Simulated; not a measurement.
# Cu2Se4, PBE0: a self-consistent calculation at fixed positions

Program: an electronic-structure code (development build), plane waves with its own PAW datasets. The cell is a known structure type with other elements put in, at an estimated volume. It was generated, and needn't be a real material.

## Input

Lengths are in Å, energies in eV and positions fractional. Keys for the starting density, mixing and convergence are left out.

```yaml
crystal:
  lattice:
    - [3.355015, 0.0, 0.0]
    - [-1.677508, 2.905529, 0.0]
    - [0.0, 0.0, 12.223095]
  atoms:
    - { symbol: Cu, position: [0.0, 0.0, 0.25], spin: 1.0 }
    - { symbol: Cu, position: [0.0, 0.0, 0.75], spin: -1.0 }
    - { symbol: Se, position: [0.3333, 0.6667, 0.384], spin: 0.0 }
    - { symbol: Se, position: [0.6666, 0.3333, 0.884], spin: 0.0 }
    - { symbol: Se, position: [0.3333, 0.6667, 0.116], spin: 0.0 }
    - { symbol: Se, position: [0.6667, 0.3334, 0.616], spin: 0.0 }
kpoints:
  mp_grid: { grid: [4, 4, 1], shift: [0, 0, 0] }
magnetization:
  spin_polarized: true
scf:
  occupations: { method: fermi_dirac }
hamiltonian:
  pseudopotentials: { kind: paw }
  xc: pbe0
basis:
  ecutwfc: 420
```

## Result

The hybrid ran on the mesh above. Its free energy and density were then corrected to a 6×6×2 mesh, by adding the change that a PBE run showed between the two meshes.

- Free energy: -35128.1619 eV per cell, -5854.6936 eV per atom (its zero depends on the PAW datasets)
- Valence electrons: 102
- k-points at the start of the run: 7
- Spin: collinear
- Total spin moment of the cell: about 1.1 μB

Electrons near each atom are the smooth valence density's integral over a sphere (radii in Å: Cu 1.40, Se 1.40). The spheres may overlap, only waves up to 11 Å⁻¹ are summed, and the values aren't ionic charges. The spin moments are the program's own, from other spheres that don't overlap.

| Atom | Electrons | Spin moment, μB |
|---|---|---|
| Cu 1 | 18.62 | 0.15 |
| Cu 2 | 18.63 | 0.07 |
| Se 3 | 14.83 | 0.23 |
| Se 4 | 14.82 | 0.09 |
| Se 5 | 14.83 | 0.23 |
| Se 6 | 14.82 | 0.09 |

Long-wave Fourier components of the smooth valence density, as its integral over the cell times exp(-iG·r), in electrons:

| h k l | d, Å | Re | Im |
|---|---|---|---|
| 0 0 2 | 6.112 | -28.8 | 0.00 |
| 0 0 4 | 3.056 | -13.4 | 0.00 |
| 1 -1 0 | 2.905 | 7.59 | 0.03 |
| 0 1 0 | 2.905 | 7.58 | 0.04 |
| 1 0 0 | 2.905 | 7.58 | -0.04 |
| 1 -1 1 | 2.827 | 23.9 | 0.01 |
| 1 -1 -1 | 2.827 | -23.9 | -0.01 |
| 0 1 1 | 2.827 | 23.9 | 0.00 |
| 0 1 -1 | 2.827 | -23.9 | -0.01 |
| 1 0 1 | 2.827 | -23.9 | 0.00 |
| 1 0 -1 | 2.827 | 23.9 | -0.01 |
| 1 -1 2 | 2.624 | -29.4 | 0.01 |
| 1 -1 -2 | 2.624 | -29.4 | 0.01 |
| 0 1 2 | 2.624 | -29.5 | 0.01 |

This state isn't known to be the ground state.
